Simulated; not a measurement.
# Lu2H2, PBE: a self-consistent calculation at fixed positions

Program: an electronic-structure code (development build), plane waves with its own PAW datasets. The cell is a known structure type with other elements put in, at an estimated volume. It was generated, and needn't be a real material.

## Input

Lengths are in Å, energies in eV and positions fractional. Keys for the starting density, mixing and convergence are left out.

```yaml
crystal:
  lattice:
    - [1.672461, 2.896786, 0.0]
    - [-1.672461, 2.896786, 0.0]
    - [0.0, 0.0, 5.334763]
  atoms:
    - { symbol: Lu, position: [0.33333, 0.33334, 0.0] }
    - { symbol: Lu, position: [0.66666, 0.66667, 0.5] }
    - { symbol: H, position: [0.33333, 0.33334, 0.385] }
    - { symbol: H, position: [0.66666, 0.66667, 0.885] }
kpoints:
  mp_grid: { grid: [6, 6, 4], shift: [0.0, 0.0, 0.5] }
magnetization:
  spin_polarized: false
scf:
  occupations: { method: fermi_dirac }
  lower_state_search: "off"
hamiltonian:
  pseudopotentials: { kind: paw }
  xc: pbe
basis:
  ecutwfc: 420
```

## Result

- Free energy: -29497.8618 eV per cell, -7374.4654 eV per atom (its zero depends on the PAW datasets)
- Energy extrapolated to zero smearing: -29497.8511 eV per cell
- Valence electrons: 52
- k-points at the start of the run: 14
- Spin: not polarised

Electrons near each atom are the smooth valence density's integral over a sphere (radii in Å: Lu 1.40, H 0.66). The spheres may overlap, only waves up to 11 Å⁻¹ are summed, and the values aren't ionic charges.

| Atom | Electrons |
|---|---|
| Lu 1 | 23.14 |
| Lu 2 | 23.14 |
| H 3 | 0.77 |
| H 4 | 0.77 |

Long-wave Fourier components of the smooth valence density, as its integral over the cell times exp(-iG·r), in electrons:

| h k l | d, Å | Re | Im |
|---|---|---|---|
| 0 1 0 | 2.897 | -17.5 | 0.00 |
| 1 0 0 | 2.897 | -17.5 | 0.00 |
| 1 1 0 | 2.897 | -17.5 | 0.00 |
| 0 0 2 | 2.667 | 32.0 | 1.34 |
| 0 1 1 | 2.546 | -0.76 | -25.9 |
| 0 1 -1 | 2.546 | 0.76 | -25.9 |
| 1 0 1 | 2.546 | -0.76 | -25.9 |
| 1 0 -1 | 2.546 | 0.76 | -25.9 |
| 1 1 1 | 2.546 | 0.76 | 25.9 |
| 1 1 -1 | 2.546 | -0.76 | 25.9 |
| 0 1 2 | 1.962 | -12.5 | -0.48 |
| 0 1 -2 | 1.962 | -12.5 | 0.48 |
| 1 0 2 | 1.962 | -12.5 | -0.48 |
| 1 0 -2 | 1.962 | -12.5 | 0.48 |

This state isn't known to be the ground state.
